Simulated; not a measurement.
# Hf2Li4As11, r2SCAN: a self-consistent calculation at fixed positions

Program: an electronic-structure code (development build), plane waves with its own PAW datasets. The cell is a crystal's, with a point defect. It was generated, and needn't be a real material.

## Input

Lengths are in Å, energies in eV and positions fractional. Keys for the starting density, mixing and convergence are left out.

```yaml
crystal:
  lattice:
    - [2.970285, 5.138824, 0.004218]
    - [-2.914121, 5.110944, 5.502036]
    - [2.939137, -5.116293, 5.520393]
  atoms:
    - { symbol: Hf, position: [0.002725, 0.001462, 0.979991] }
    - { symbol: Hf, position: [0.012966, 0.504286, 0.508238] }
    - { symbol: Li, position: [0.36989, 0.401321, 0.081994] }
    - { symbol: Li, position: [0.338387, 0.917579, 0.599065] }
    - { symbol: Li, position: [0.657601, 0.078282, 0.402769] }
    - { symbol: Li, position: [0.699292, 0.575543, 0.936319] }
    - { symbol: As, position: [0.021309, 0.787058, 0.464019] }
    - { symbol: As, position: [0.998231, 0.291516, 0.983075] }
    - { symbol: As, position: [0.646348, 0.117383, 0.121527] }
    - { symbol: As, position: [0.673799, 0.649861, 0.645814] }
    - { symbol: As, position: [0.300126, 0.943912, 0.296143] }
    - { symbol: As, position: [0.298143, 0.48468, 0.787515] }
    - { symbol: As, position: [0.655652, 0.551011, 0.19718] }
    - { symbol: As, position: [0.680497, 0.035076, 0.708954] }
    - { symbol: As, position: [0.292557, 0.386558, 0.365679] }
    - { symbol: As, position: [0.307421, 0.894094, 0.843392] }
    - { symbol: As, position: [0.016637, 0.718142, 0.017342] }
kpoints:
  mp_grid: { grid: [4, 3, 3], shift: [0.5, 0.5, 0.5] }
magnetization:
  spin_polarized: false
scf:
  occupations: { method: gaussian, width: 0.013 }
  lower_state_search: "off"
hamiltonian:
  pseudopotentials: { kind: paw }
  xc: r2scan
basis:
  ecutwfc: 500
```

## Result

- Free energy: -85787.7308 eV per cell, -5046.3371 eV per atom (its zero depends on the PAW datasets)
- Energy extrapolated to zero smearing: -85787.7302 eV per cell
- Valence electrons: 229
- k-points at the start of the run: 18
- Spin: not polarised

Electrons near each atom are the smooth valence density's integral over a sphere (radii in Å: Hf 1.40, Li 1.40, As 1.40). The spheres may overlap, only waves up to 11 Å⁻¹ are summed, and the values aren't ionic charges.

| Atom | Electrons |
|---|---|
| Hf 1 | 25.07 |
| Hf 2 | 24.83 |
| Li 3 | 3.55 |
| Li 4 | 3.80 |
| Li 5 | 3.15 |
| Li 6 | 3.54 |
| As 7 | 14.07 |
| As 8 | 14.07 |
| As 9 | 13.90 |
| As 10 | 13.97 |
| As 11 | 13.92 |
| As 12 | 14.20 |
| As 13 | 13.95 |
| As 14 | 14.15 |
| As 15 | 14.17 |
| As 16 | 14.14 |
| As 17 | 14.11 |

Long-wave Fourier components of the smooth valence density, as its integral over the cell times exp(-iG·r), in electrons:

| h k l | d, Å | Re | Im |
|---|---|---|---|
| 0 0 1 | 7.497 | 14.8 | 3.99 |
| 0 1 0 | 7.464 | -0.92 | 20.1 |
| 0 1 1 | 5.511 | 26.7 | -11.6 |
| 1 1 0 | 5.229 | -2.53 | 14.8 |
| 1 0 -1 | 5.223 | 12.1 | 3.07 |
| 1 0 0 | 5.130 | 35.7 | -9.59 |
| 1 1 -1 | 5.126 | 49.2 | -11.8 |
| 0 1 -1 | 5.093 | 50.4 | -19.1 |
| 1 1 1 | 3.762 | 41.7 | -13.4 |
| 1 0 -2 | 3.755 | 31.8 | -15.0 |
| 1 2 0 | 3.752 | 56.6 | 4.58 |
| 1 -1 -1 | 3.749 | 44.0 | 6.43 |
| 0 0 2 | 3.749 | 28.5 | 5.72 |
| 0 2 0 | 3.732 | 54.6 | 3.36 |

This state isn't known to be the ground state.
